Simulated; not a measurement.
# TbCoS2, a composed functional: a self-consistent calculation at fixed positions

Program: an electronic-structure code (development build), plane waves with its own PAW datasets. The cell is a known structure type with other elements put in, at an estimated volume. It was generated, and needn't be a real material.

## Input

Lengths are in Å, energies in eV and positions fractional. Keys for the starting density, mixing and convergence are left out.

```yaml
crystal:
  lattice:
    - [3.62316485, 0.0, 0.0]
    - [-1.81158242, 3.13775964, 0.0]
    - [-1.81158242, 1.04591988, 6.57673488]
  atoms:
    - { symbol: Tb, position: [0.5, 0.5, 0.5] }
    - { symbol: Co, position: [0.0, 0.0, 0.0] }
    - { symbol: S, position: [0.2667, 0.7333, 0.8001] }
    - { symbol: S, position: [0.7333, 0.2667, 0.1999] }
kpoints:
  mp_grid: { grid: [6, 6, 3], shift: [0.5, 0.5, 0.5] }
magnetization:
  spin_polarized: false
scf:
  occupations: { method: fermi_dirac }
  lower_state_search: "off"
hamiltonian:
  pseudopotentials: { kind: paw }
  xc: { exchange: { rpw86: 0.73, slater: 0.27 }, correlation: pbesol }
basis:
  ecutwfc: 420
```

## Result

- Free energy: -16854.1724 eV per cell, -4213.5431 eV per atom (its zero depends on the PAW datasets)
- Energy extrapolated to zero smearing: -16853.7267 eV per cell
- Valence electrons: 48
- k-points at the start of the run: 33
- Spin: not polarised

Electrons near each atom are the smooth valence density's integral over a sphere (radii in Å: Tb 1.40, Co 1.39, S 1.32). The spheres may overlap, only waves up to 11 Å⁻¹ are summed, and the values aren't ionic charges.

| Atom | Electrons |
|---|---|
| Tb 1 | 16.92 |
| Co 2 | 16.47 |
| S 3 | 5.38 |
| S 4 | 5.38 |

Long-wave Fourier components of the smooth valence density, as its integral over the cell times exp(-iG·r), in electrons:

| h k l | d, Å | Re | Im |
|---|---|---|---|
| 0 0 1 | 6.577 | 2.26 | 0.00 |
| 0 0 2 | 3.288 | 20.6 | 0.00 |
| 0 1 0 | 3.099 | 0.26 | 0.00 |
| 1 0 0 | 3.099 | 0.26 | 0.00 |
| 1 -1 -1 | 3.099 | 0.26 | 0.00 |
| 0 1 1 | 2.990 | 19.1 | 0.00 |
| 1 0 -1 | 2.990 | 19.1 | 0.00 |
| 1 -1 0 | 2.990 | 19.1 | 0.00 |
| 0 1 -1 | 2.647 | 26.1 | 0.00 |
| 1 0 1 | 2.647 | 26.1 | 0.00 |
| 1 -1 -2 | 2.647 | 26.1 | 0.00 |
| 0 1 2 | 2.456 | -0.24 | 0.00 |
| 1 0 -2 | 2.456 | -0.24 | 0.00 |
| 1 -1 1 | 2.456 | -0.24 | 0.00 |

This state isn't known to be the ground state.
